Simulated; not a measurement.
# Na8F7, r2SCAN: a self-consistent calculation at fixed positions

Program: an electronic-structure code (development build), plane waves with its own PAW datasets. The cell is a crystal's, with a point defect. It was generated, and needn't be a real material.

## Input

Lengths are in Å, energies in eV and positions fractional. Keys for the starting density, mixing and convergence are left out.

```yaml
crystal:
  lattice:
    - [0.0, 4.60902629, 4.60902629]
    - [4.60902629, 0.0, 4.60902629]
    - [4.60902629, 4.60902629, 0.0]
  atoms:
    - { symbol: Na, position: [0.0, 0.0, 0.0] }
    - { symbol: Na, position: [0.011125962, 0.011125962, 0.488874038], spin: 0.1667 }
    - { symbol: Na, position: [0.011125962, 0.488874038, 0.011125962], spin: 0.1667 }
    - { symbol: Na, position: [0.011125962, 0.488874038, 0.488874038], spin: 0.1667 }
    - { symbol: Na, position: [0.488874038, 0.011125962, 0.011125962], spin: 0.1667 }
    - { symbol: Na, position: [0.488874038, 0.011125962, 0.488874038], spin: 0.1667 }
    - { symbol: Na, position: [0.488874038, 0.488874038, 0.011125962], spin: 0.1667 }
    - { symbol: Na, position: [0.5, 0.5, 0.5] }
    - { symbol: F, position: [0.25, 0.25, 0.25] }
    - { symbol: F, position: [0.25, 0.25, 0.75] }
    - { symbol: F, position: [0.25, 0.75, 0.25] }
    - { symbol: F, position: [0.25, 0.75, 0.75] }
    - { symbol: F, position: [0.75, 0.25, 0.25] }
    - { symbol: F, position: [0.75, 0.25, 0.75] }
    - { symbol: F, position: [0.75, 0.75, 0.25] }
kpoints:
  mp_grid: { grid: [4, 4, 4], shift: [0.0, 0.0, 0.0] }
magnetization:
  spin_polarized: true
scf:
  occupations: { method: fermi_dirac }
hamiltonian:
  pseudopotentials: { kind: paw }
  xc: r2scan
basis:
  ecutwfc: 500
```

## Result

- Free energy: -17597.0940 eV per cell, -1173.1396 eV per atom (its zero depends on the PAW datasets)
- Energy extrapolated to zero smearing: -17597.0865 eV per cell
- Valence electrons: 121
- k-points at the start of the run: 8
- Spin: collinear
- Total spin moment of the cell: about 0.9 μB

Electrons near each atom are the smooth valence density's integral over a sphere (radii in Å: Na 1.40, F 0.96). The spheres may overlap, only waves up to 11 Å⁻¹ are summed, and the values aren't ionic charges. The spin moments are the program's own, from other spheres that don't overlap.

| Atom | Electrons | Spin moment, μB |
|---|---|---|
| Na 1 | 8.47 | 0.00 |
| Na 2 | 8.46 | 0.01 |
| Na 3 | 8.46 | 0.01 |
| Na 4 | 8.46 | 0.01 |
| Na 5 | 8.46 | 0.01 |
| Na 6 | 8.46 | 0.01 |
| Na 7 | 8.46 | 0.01 |
| Na 8 | 8.47 | 0.00 |
| F 9 | 6.78 | 0.00 |
| F 10 | 6.75 | 0.01 |
| F 11 | 6.75 | 0.01 |
| F 12 | 6.75 | 0.01 |
| F 13 | 6.75 | 0.01 |
| F 14 | 6.75 | 0.01 |
| F 15 | 6.75 | 0.01 |

Long-wave Fourier components of the smooth valence density, as its integral over the cell times exp(-iG·r), in electrons:

| h k l | d, Å | Re | Im |
|---|---|---|---|
| 0 1 0 | 5.322 | 0.00 | -9.77 |
| 1 0 0 | 5.322 | 0.00 | -9.77 |
| 1 1 1 | 5.322 | 0.00 | 9.77 |
| 0 0 1 | 5.322 | 0.00 | -9.77 |
| 0 1 1 | 4.609 | 6.24 | 0.00 |
| 1 0 1 | 4.609 | 6.24 | 0.00 |
| 1 1 0 | 4.609 | 6.24 | 0.00 |
| 1 2 1 | 3.259 | -5.44 | 0.00 |
| 1 -1 0 | 3.259 | -5.44 | 0.00 |
| 2 1 1 | 3.259 | -5.44 | 0.00 |
| 0 1 -1 | 3.259 | -5.44 | 0.00 |
| 1 0 -1 | 3.259 | -5.44 | 0.00 |
| 1 1 2 | 3.259 | -5.44 | 0.00 |
| 0 2 1 | 2.779 | 0.00 | 4.40 |

This state isn't known to be the ground state.
